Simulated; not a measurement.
# CrCl2, HSE06: a self-consistent calculation at fixed positions

Program: an electronic-structure code (development build), plane waves with its own PAW datasets. The cell is a known structure type with other elements put in, at an estimated volume. It was generated, and needn't be a real material.

## Input

Lengths are in Å, energies in eV and positions fractional. Keys for the starting density, mixing and convergence are left out.

```yaml
crystal:
  lattice:
    - [3.53338, 0.0, 0.0]
    - [-1.76669, 3.060001, 0.0]
    - [0.0, -2.039997, 5.883895]
  atoms:
    - { symbol: Cr, position: [0.0, 0.0, 0.0], spin: 3.0 }
    - { symbol: Cl, position: [0.2551, 0.5102, 0.7653] }
    - { symbol: Cl, position: [0.7449, 0.4898, 0.2347] }
kpoints:
  mp_grid: { grid: [6, 6, 3], shift: [0, 0, 0] }
magnetization:
  spin_polarized: true
scf:
  occupations: { method: fermi_dirac, width: 0.0581 }
hamiltonian:
  pseudopotentials: { kind: paw }
  xc: hse06
basis:
  ecutwfc: 420
```

## Result

- Free energy: -5540.8769 eV per cell, -1846.9590 eV per atom (its zero depends on the PAW datasets)
- Energy extrapolated to zero smearing: -5540.8769 eV per cell
- Valence electrons: 28
- k-points at the start of the run: 34
- Spin: collinear
- Total spin moment of the cell: about 4.0 μB

Electrons near each atom are the smooth valence density's integral over a sphere (radii in Å: Cr 1.40, Cl 1.28). The spheres may overlap, only waves up to 11 Å⁻¹ are summed, and the values aren't ionic charges. The spin moments are the program's own, from other spheres that don't overlap.

| Atom | Electrons | Spin moment, μB |
|---|---|---|
| Cr 1 | 13.09 | 3.49 |
| Cl 2 | 6.32 | 0.03 |
| Cl 3 | 6.32 | 0.03 |

Long-wave Fourier components of the smooth valence density, as the integral over the cell of the density times exp(-iG·r), in electrons:

| h k l | d, Å | Re | Im |
|---|---|---|---|
| 0 0 1 | 5.884 | 13.4 | 0.00 |
| 1 0 0 | 3.015 | 9.13 | 0.00 |
| 1 -1 0 | 3.015 | 9.13 | 0.00 |
| 0 1 -1 | 3.015 | 9.16 | 0.00 |
| 0 0 2 | 2.942 | 2.61 | 0.00 |
| 1 0 -1 | 2.891 | 2.49 | 0.00 |
| 1 -1 1 | 2.891 | 2.49 | 0.00 |
| 0 1 0 | 2.891 | 2.49 | 0.00 |
| 0 1 -2 | 2.515 | 13.6 | 0.00 |
| 1 0 1 | 2.515 | 13.4 | 0.00 |
| 1 -1 -1 | 2.515 | 13.4 | 0.00 |
| 1 0 -2 | 2.312 | 6.97 | 0.00 |
| 1 -1 2 | 2.312 | 6.97 | 0.00 |
| 0 1 1 | 2.312 | 6.92 | 0.00 |

This state isn't known to be the ground state.
